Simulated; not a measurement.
# Ir8Mg4, PBE: a self-consistent calculation at fixed positions

Program: an electronic-structure code (development build), plane waves with its own PAW datasets. The cell is strained, with displaced atoms. It was generated, and needn't be a real material.

## Input

Lengths are in Å, energies in eV and positions fractional. Keys for the starting density, mixing and convergence are left out.

```yaml
crystal:
  lattice:
    - [5.164762, 0.000418, -0.0233]
    - [-2.582019, 4.477672, 0.001977]
    - [-0.037797, -0.018118, 8.356382]
  atoms:
    - { symbol: Ir, position: [0.997816, 0.998333, 0.000172] }
    - { symbol: Ir, position: [0.997492, 0.00375, 0.498341] }
    - { symbol: Ir, position: [0.819753, 0.651196, 0.251601] }
    - { symbol: Ir, position: [0.171334, 0.835319, 0.759083] }
    - { symbol: Ir, position: [0.331315, 0.157204, 0.251226] }
    - { symbol: Ir, position: [0.16257, 0.351084, 0.755299] }
    - { symbol: Ir, position: [0.842619, 0.187256, 0.242415] }
    - { symbol: Ir, position: [0.647769, 0.818148, 0.752104] }
    - { symbol: Mg, position: [0.318726, 0.654595, 0.068528] }
    - { symbol: Mg, position: [0.662049, 0.343483, 0.571562] }
    - { symbol: Mg, position: [0.33236, 0.65711, 0.439888] }
    - { symbol: Mg, position: [0.664808, 0.326565, 0.933135] }
kpoints:
  mp_grid: { grid: [4, 4, 2], shift: [0.0, 0.0, 0.5] }
magnetization:
  spin_polarized: false
scf:
  occupations: { method: fermi_dirac }
  lower_state_search: "off"
hamiltonian:
  pseudopotentials: { kind: paw }
  xc: pbe
basis:
  ecutwfc: 420
```

## Result

- Free energy: -103180.7660 eV per cell, -8598.3972 eV per atom (its zero depends on the PAW datasets)
- Energy extrapolated to zero smearing: -103180.6106 eV per cell
- Valence electrons: 176
- k-points at the start of the run: 16
- Spin: not polarised

Electrons near each atom are the smooth valence density's integral over a sphere (radii in Å: Ir 1.40, Mg 1.40). The spheres may overlap, only waves up to 11 Å⁻¹ are summed, and the values aren't ionic charges.

| Atom | Electrons |
|---|---|
| Ir 1 | 16.25 |
| Ir 2 | 16.13 |
| Ir 3 | 16.26 |
| Ir 4 | 16.28 |
| Ir 5 | 16.26 |
| Ir 6 | 16.27 |
| Ir 7 | 16.28 |
| Ir 8 | 16.27 |
| Mg 9 | 9.02 |
| Mg 10 | 8.98 |
| Mg 11 | 8.98 |
| Mg 12 | 9.02 |

Long-wave Fourier components of the smooth valence density, as its integral over the cell times exp(-iG·r), in electrons:

| h k l | d, Å | Re | Im |
|---|---|---|---|
| 0 0 1 | 8.356 | 2.03 | 0.33 |
| 0 1 0 | 4.478 | 17.7 | -0.40 |
| 1 0 0 | 4.474 | 21.9 | -1.01 |
| 1 -1 0 | 4.474 | 20.2 | 0.68 |
| 0 0 2 | 4.178 | -29.1 | 1.21 |
| 1 0 -1 | 3.961 | -9.44 | 1.47 |
| 0 1 -1 | 3.954 | 13.6 | -0.08 |
| 1 -1 -1 | 3.953 | 10.0 | 0.94 |
| 0 1 1 | 3.940 | -11.5 | -0.72 |
| 1 -1 1 | 3.935 | -13.5 | -0.74 |
| 1 0 1 | 3.928 | 12.3 | -2.25 |
| 1 0 -2 | 3.069 | 0.54 | -0.43 |
| 1 -1 -2 | 3.062 | 2.80 | 0.04 |
| 0 1 -2 | 3.061 | 4.43 | -1.17 |

This state isn't known to be the ground state.
